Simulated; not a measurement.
# Cu2K2F6, r2SCAN +U: a self-consistent calculation at fixed positions

Program: an electronic-structure code (development build), plane waves with its own PAW datasets. The cell is a known structure type with other elements put in, at an estimated volume. It was generated, and needn't be a real material.

## Input

Lengths are in Å, energies in eV and positions fractional. Keys for the starting density, mixing and convergence are left out.

```yaml
crystal:
  lattice:
    - [8.37777, 0.0, 0.0]
    - [0.0, 4.188885, 0.0]
    - [0.0, 0.0, 4.188885]
  atoms:
    - { symbol: Cu, position: [0.0, 0.0, 0.0], spin: 1.0 }
    - { symbol: Cu, position: [0.5, 0.0, 0.0], spin: -1.0 }
    - { symbol: K, position: [0.25, 0.5, 0.5], spin: 0.0 }
    - { symbol: K, position: [0.75, 0.5, 0.5], spin: 0.0 }
    - { symbol: F, position: [0.25, 0.0, 0.0], spin: 0.0 }
    - { symbol: F, position: [0.75, 0.0, 0.0], spin: 0.0 }
    - { symbol: F, position: [0.0, 0.5, 0.0], spin: 0.0 }
    - { symbol: F, position: [0.5, 0.5, 0.0], spin: 0.0 }
    - { symbol: F, position: [0.0, 0.0, 0.5], spin: 0.0 }
    - { symbol: F, position: [0.5, 0.0, 0.5], spin: 0.0 }
kpoints:
  mp_grid: { grid: [2, 4, 4], shift: [0.5, 0.0, 0.0] }
magnetization:
  spin_polarized: true
scf:
  occupations: { method: fermi_dirac }
hamiltonian:
  pseudopotentials: { kind: paw }
  xc: r2scan
  hubbard:
    projectors: all-electron-ortho-atomic
    sites: [{ species: Cu, l: d, u_eff: 3.37 }]
basis:
  ecutwfc: 500
```

## Result

- Free energy: -21210.6282 eV per cell, -2121.0628 eV per atom (its zero depends on the PAW datasets)
- Energy extrapolated to zero smearing: -21210.6278 eV per cell
- Valence electrons: 98
- k-points at the start of the run: 6
- Spin: collinear
- Total spin moment of the cell: about 0.0 μB

Electrons near each atom are the smooth valence density's integral over a sphere (radii in Å: Cu 1.40, K 1.40, F 0.96). The spheres may overlap, only waves up to 11 Å⁻¹ are summed, and the values aren't ionic charges. The spin moments are the program's own, from other spheres that don't overlap.

| Atom | Electrons | Spin moment, μB |
|---|---|---|
| Cu 1 | 18.20 | 0.85 |
| Cu 2 | 18.20 | -0.85 |
| K 3 | 7.74 | 0.00 |
| K 4 | 7.74 | 0.00 |
| F 5 | 6.71 | 0.00 |
| F 6 | 6.71 | 0.00 |
| F 7 | 6.73 | 0.02 |
| F 8 | 6.73 | -0.02 |
| F 9 | 6.73 | 0.02 |
| F 10 | 6.73 | -0.02 |

Long-wave Fourier components of the smooth valence density, as the integral over the cell of the density times exp(-iG·r), in electrons:

| h k l | d, Å | Re | Im |
|---|---|---|---|
| 0 0 1 | 4.189 | 31.8 | 0.00 |
| 0 1 0 | 4.189 | 31.8 | 0.00 |
| 2 0 0 | 4.189 | 32.0 | 0.00 |
| 0 1 1 | 2.962 | 27.3 | 0.00 |
| 0 1 -1 | 2.962 | 27.3 | 0.00 |
| 2 0 1 | 2.962 | 27.5 | 0.00 |
| 2 0 -1 | 2.962 | 27.5 | 0.00 |
| 2 1 0 | 2.962 | 27.5 | 0.00 |
| 2 -1 0 | 2.962 | 27.5 | 0.00 |
| 2 1 1 | 2.418 | -10.9 | 0.00 |
| 2 1 -1 | 2.418 | -10.9 | 0.00 |
| 2 -1 1 | 2.418 | -10.9 | 0.00 |
| 2 -1 -1 | 2.418 | -10.9 | 0.00 |
| 0 0 2 | 2.094 | 55.0 | 0.00 |

This state isn't known to be the ground state.
